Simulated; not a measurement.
# Sr4Sn4, r2SCAN: a self-consistent calculation at fixed positions

Program: an electronic-structure code (development build), plane waves with its own PAW datasets. The cell is a crystal's, with a point defect. It was generated, and needn't be a real material.

## Input

Lengths are in Å, energies in eV and positions fractional. Keys for the starting density, mixing and convergence are left out.

```yaml
crystal:
  lattice:
    - [4.989737, 0.020665, -0.008563]
    - [2.477877, -5.94752, -4.525282]
    - [-2.462589, 5.880704, -4.427492]
  atoms:
    - { symbol: Sr, position: [0.172446, 0.751131, 0.003417] }
    - { symbol: Sr, position: [0.160106, 0.235297, 0.508506] }
    - { symbol: Sn, position: [0.883989, 0.756325, 0.523796] }
    - { symbol: Sr, position: [0.861986, 0.283045, 0.008119] }
    - { symbol: Sn, position: [0.419125, 0.44157, 0.293372] }
    - { symbol: Sr, position: [0.437276, 0.966872, 0.800896] }
    - { symbol: Sn, position: [0.607728, 0.047389, 0.224533] }
    - { symbol: Sn, position: [0.572521, 0.560516, 0.702072] }
kpoints:
  mp_grid: { grid: [4, 3, 3], shift: [0.0, 0.5, 0.0] }
magnetization:
  spin_polarized: false
scf:
  occupations: { method: fermi_dirac, width: 0.0548 }
  lower_state_search: "off"
hamiltonian:
  pseudopotentials: { kind: paw }
  xc: r2scan
basis:
  ecutwfc: 500
```

## Result

- Free energy: -38376.7208 eV per cell, -4797.0901 eV per atom (its zero depends on the PAW datasets)
- Energy extrapolated to zero smearing: -38376.6938 eV per cell
- Valence electrons: 96
- k-points at the start of the run: 19
- Spin: not polarised

Electrons near each atom are the smooth valence density's integral over a sphere (radii in Å: Sr 1.40, Sn 1.40). The spheres may overlap, only waves up to 11 Å⁻¹ are summed, and the values aren't ionic charges.

| Atom | Electrons |
|---|---|
| Sr 1 | 8.04 |
| Sr 2 | 8.04 |
| Sn 3 | 12.12 |
| Sr 4 | 8.06 |
| Sn 5 | 12.31 |
| Sr 6 | 8.23 |
| Sn 7 | 12.38 |
| Sn 8 | 12.36 |

Long-wave Fourier components of the smooth valence density, as the integral over the cell of the density times exp(-iG·r), in electrons:

| h k l | d, Å | Re | Im |
|---|---|---|---|
| 0 1 0 | 7.194 | -3.54 | 2.60 |
| 0 0 1 | 7.091 | -6.45 | -2.86 |
| 0 1 -1 | 5.924 | 22.8 | -0.23 |
| 1 0 0 | 4.612 | -14.8 | 4.52 |
| 1 1 -1 | 4.585 | -11.6 | -5.47 |
| 0 1 1 | 4.476 | -6.40 | -7.80 |
| 1 1 0 | 4.365 | 0.47 | 7.47 |
| 1 0 -1 | 4.352 | -0.81 | -5.40 |
| 0 2 -1 | 3.633 | -1.72 | 7.27 |
| 0 2 0 | 3.597 | 1.33 | -1.04 |
| 0 1 -2 | 3.593 | -2.27 | 4.57 |
| 0 0 2 | 3.546 | -3.97 | -4.27 |
| 1 -1 0 | 3.532 | 6.12 | -0.93 |
| 1 2 -1 | 3.514 | 7.33 | 5.87 |

This state isn't known to be the ground state.
